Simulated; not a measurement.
# SnF3Mn, a composed functional: a self-consistent calculation at fixed positions

Program: an electronic-structure code (development build), plane waves with its own PAW datasets. The cell is a known structure type with other elements put in, at an estimated volume. It was generated, and needn't be a real material.

## Input

Lengths are in Å, energies in eV and positions fractional. Keys for the starting density, mixing and convergence are left out.

```yaml
crystal:
  lattice:
    - [4.7157, 0.0, 0.0]
    - [0.0, 4.7157, 0.0]
    - [0.0, 0.0, 4.7157]
  atoms:
    - { symbol: Sn, position: [0.5, 0.5, 0.5] }
    - { symbol: F, position: [0.0, 0.5, 0.5] }
    - { symbol: F, position: [0.5, 0.0, 0.5] }
    - { symbol: F, position: [0.5, 0.5, 0.0] }
    - { symbol: Mn, position: [0.0, 0.0, 0.0] }
kpoints:
  mp_grid: { grid: [2, 2, 2], shift: [0, 0, 0] }
magnetization:
  spin_polarized: false
scf:
  occupations: { method: fermi_dirac }
hamiltonian:
  pseudopotentials: { kind: paw }
  xc:
    exchange: pbe
    correlation: pbe
    exx: { coeff: 0.458, omega: 0.335 }
basis:
  ecutwfc: 420
```

## Result

The hybrid ran on the mesh above. Its free energy and density were then corrected to a 4×4×4 mesh, by adding the change that a PBE run showed between the two meshes.

- Free energy: -12343.8439 eV per cell, -2468.7688 eV per atom (its zero depends on the PAW datasets)
- Valence electrons: 50
- k-points at the start of the run: 4
- Spin: not polarised

Electrons near each atom are the smooth valence density's integral over a sphere (radii in Å: Sn 1.40, F 0.96, Mn 1.40). The spheres may overlap, only waves up to 11 Å⁻¹ are summed, and the values aren't ionic charges.

| Atom | Electrons |
|---|---|
| Sn 1 | 11.93 |
| F 2 | 6.73 |
| F 3 | 6.73 |
| F 4 | 6.73 |
| Mn 5 | 13.44 |

Long-wave Fourier components of the smooth valence density, as its integral over the cell times exp(-iG·r), in electrons:

| h k l | d, Å | Re | Im |
|---|---|---|---|
| 0 0 1 | 4.716 | -4.83 | 0.00 |
| 0 1 0 | 4.716 | -4.83 | 0.00 |
| 1 0 0 | 4.716 | -4.83 | 0.00 |
| 0 1 1 | 3.334 | 13.8 | 0.00 |
| 0 1 -1 | 3.334 | 13.8 | 0.00 |
| 1 0 1 | 3.334 | 13.8 | 0.00 |
| 1 0 -1 | 3.334 | 13.8 | 0.00 |
| 1 1 0 | 3.334 | 13.8 | 0.00 |
| 1 -1 0 | 3.334 | 13.8 | 0.00 |
| 1 1 1 | 2.723 | 18.1 | 0.00 |
| 1 1 -1 | 2.723 | 18.1 | 0.00 |
| 1 -1 1 | 2.723 | 18.1 | 0.00 |
| 1 -1 -1 | 2.723 | 18.1 | 0.00 |
| 0 0 2 | 2.358 | 29.6 | 0.00 |

A later search on this cell and these settings reached a state 723 meV per atom lower, so the state above isn't the ground state.
